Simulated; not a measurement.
# Rb4P6, PBE: a self-consistent calculation at fixed positions

Program: an electronic-structure code (development build), plane waves with its own PAW datasets. The cell is a slab in vacuum. It was generated, and needn't be a real material.

## Input

Lengths are in Å, energies in eV and positions fractional. Keys for the starting density, mixing and convergence are left out.

```yaml
crystal:
  lattice:
    - [6.728155, 0.0, 0.0]
    - [3.638632, 8.172895, 0.0]
    - [0.0, 0.0, 20.85245213]
  atoms:
    - { symbol: Rb, position: [0.201587, 0.583177, 0.42439869] }
    - { symbol: Rb, position: [0.630262, 0.733571, 0.57097692] }
    - { symbol: P, position: [0.035966, 0.328256, 0.53572386] }
    - { symbol: P, position: [0.141645, 0.07325, 0.57890445] }
    - { symbol: P, position: [0.807267, 0.970201, 0.46329598] }
    - { symbol: P, position: [0.688202, 0.19691, 0.42581992] }
    - { symbol: P, position: [0.807266, 0.398116, 0.45475291] }
    - { symbol: P, position: [0.04589, 0.909463, 0.54353573] }
    - { symbol: Rb, position: [0.275183, 0.064088, 0.41239043] }
    - { symbol: Rb, position: [0.584773, 0.234387, 0.58760957] }
kpoints:
  mp_grid: { grid: [3, 3, 1], shift: [0.5, 0.0, 0.0] }
magnetization:
  spin_polarized: false
scf:
  occupations: { method: fermi_dirac }
hamiltonian:
  pseudopotentials: { kind: paw }
  xc: pbe
basis:
  ecutwfc: 420
```

## Result

- Free energy: -17606.3854 eV per cell, -1760.6385 eV per atom (its zero depends on the PAW datasets)
- Energy extrapolated to zero smearing: -17606.3793 eV per cell
- Valence electrons: 66
- k-points at the start of the run: 5
- Spin: not polarised

Electrons near each atom are the smooth valence density's integral over a sphere (radii in Å: Rb 1.40, P 1.39). The spheres may overlap, only waves up to 11 Å⁻¹ are summed, and the values aren't ionic charges.

| Atom | Electrons |
|---|---|
| Rb 1 | 7.44 |
| Rb 2 | 7.45 |
| P 3 | 4.55 |
| P 4 | 4.81 |
| P 5 | 4.82 |
| P 6 | 4.72 |
| P 7 | 4.50 |
| P 8 | 4.87 |
| Rb 9 | 7.46 |
| Rb 10 | 7.46 |

Long-wave Fourier components of the smooth valence density, as its integral over the cell times exp(-iG·r), in electrons:

| h k l | d, Å | Re | Im |
|---|---|---|---|
| 0 0 1 | 20.852 | -58.6 | -0.17 |
| 0 0 2 | 10.426 | 39.3 | 0.27 |
| 0 1 0 | 8.173 | 8.35 | -8.92 |
| 0 1 1 | 7.609 | -7.58 | 8.71 |
| 0 1 -1 | 7.609 | -6.65 | 6.26 |
| 0 0 3 | 6.951 | -15.1 | -0.23 |
| 0 1 2 | 6.432 | 4.99 | -6.11 |
| 0 1 -2 | 6.432 | 2.99 | -1.69 |
| 1 1 0 | 6.293 | 2.99 | -1.09 |
| 1 0 0 | 6.146 | 1.79 | 1.16 |
| 1 1 1 | 6.025 | -0.39 | 0.90 |
| 1 1 -1 | 6.025 | -5.01 | 1.22 |
| 1 0 1 | 5.896 | -7.40 | -4.00 |
| 1 0 -1 | 5.896 | 2.60 | 0.86 |

This state isn't known to be the ground state.
